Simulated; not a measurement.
# KSe, PBE: a self-consistent calculation at fixed positions

Program: an electronic-structure code (development build), plane waves with its own PAW datasets. The cell is a known structure type with other elements put in, at an estimated volume. It was generated, and needn't be a real material.

## Input

Lengths are in Å, energies in eV and positions fractional. Keys for the starting density, mixing and convergence are left out.

```yaml
crystal:
  lattice:
    - [0.0, 3.02718, 3.02718]
    - [3.02718, 0.0, 3.02718]
    - [3.02718, 3.02718, 0.0]
  atoms:
    - { symbol: K, position: [0.0, 0.0, 0.0] }
    - { symbol: Se, position: [0.5, 0.5, 0.5] }
kpoints:
  mp_grid: { grid: [5, 5, 5], shift: [0.0, 0.0, 0.0] }
magnetization:
  spin_polarized: false
scf:
  occupations: { method: fermi_dirac }
  lower_state_search: "off"
hamiltonian:
  pseudopotentials: { kind: paw }
  xc: pbe
basis:
  ecutwfc: 420
```

## Result

- Free energy: -7007.4019 eV per cell, -3503.7009 eV per atom (its zero depends on the PAW datasets)
- Energy extrapolated to zero smearing: -7007.3399 eV per cell
- Valence electrons: 25
- k-points at the start of the run: 10
- Spin: not polarised

Electrons near each atom are the smooth valence density's integral over a sphere (radii in Å: K 1.40, Se 1.40). The spheres may overlap, only waves up to 11 Å⁻¹ are summed, and the values aren't ionic charges.

| Atom | Electrons |
|---|---|
| K 1 | 7.95 |
| Se 2 | 14.87 |

Long-wave Fourier components of the smooth valence density, as its integral over the cell times exp(-iG·r), in electrons:

| h k l | d, Å | Re | Im |
|---|---|---|---|
| 0 0 1 | 3.495 | -6.19 | 0.00 |
| 0 1 0 | 3.495 | -6.19 | 0.00 |
| 1 0 0 | 3.495 | -6.19 | 0.00 |
| 1 1 1 | 3.495 | -6.19 | 0.00 |
| 0 1 1 | 3.027 | 16.0 | 0.00 |
| 1 0 1 | 3.027 | 16.0 | 0.00 |
| 1 1 0 | 3.027 | 16.0 | 0.00 |
| 1 2 1 | 2.140 | 11.6 | 0.00 |
| 2 1 1 | 2.140 | 11.6 | 0.00 |
| 0 1 -1 | 2.140 | 11.6 | 0.00 |
| 1 0 -1 | 2.140 | 11.6 | 0.00 |
| 1 1 2 | 2.140 | 11.6 | 0.00 |
| 1 -1 0 | 2.140 | 11.6 | 0.00 |
| 0 1 2 | 1.825 | -4.62 | 0.00 |

This state isn't known to be the ground state.
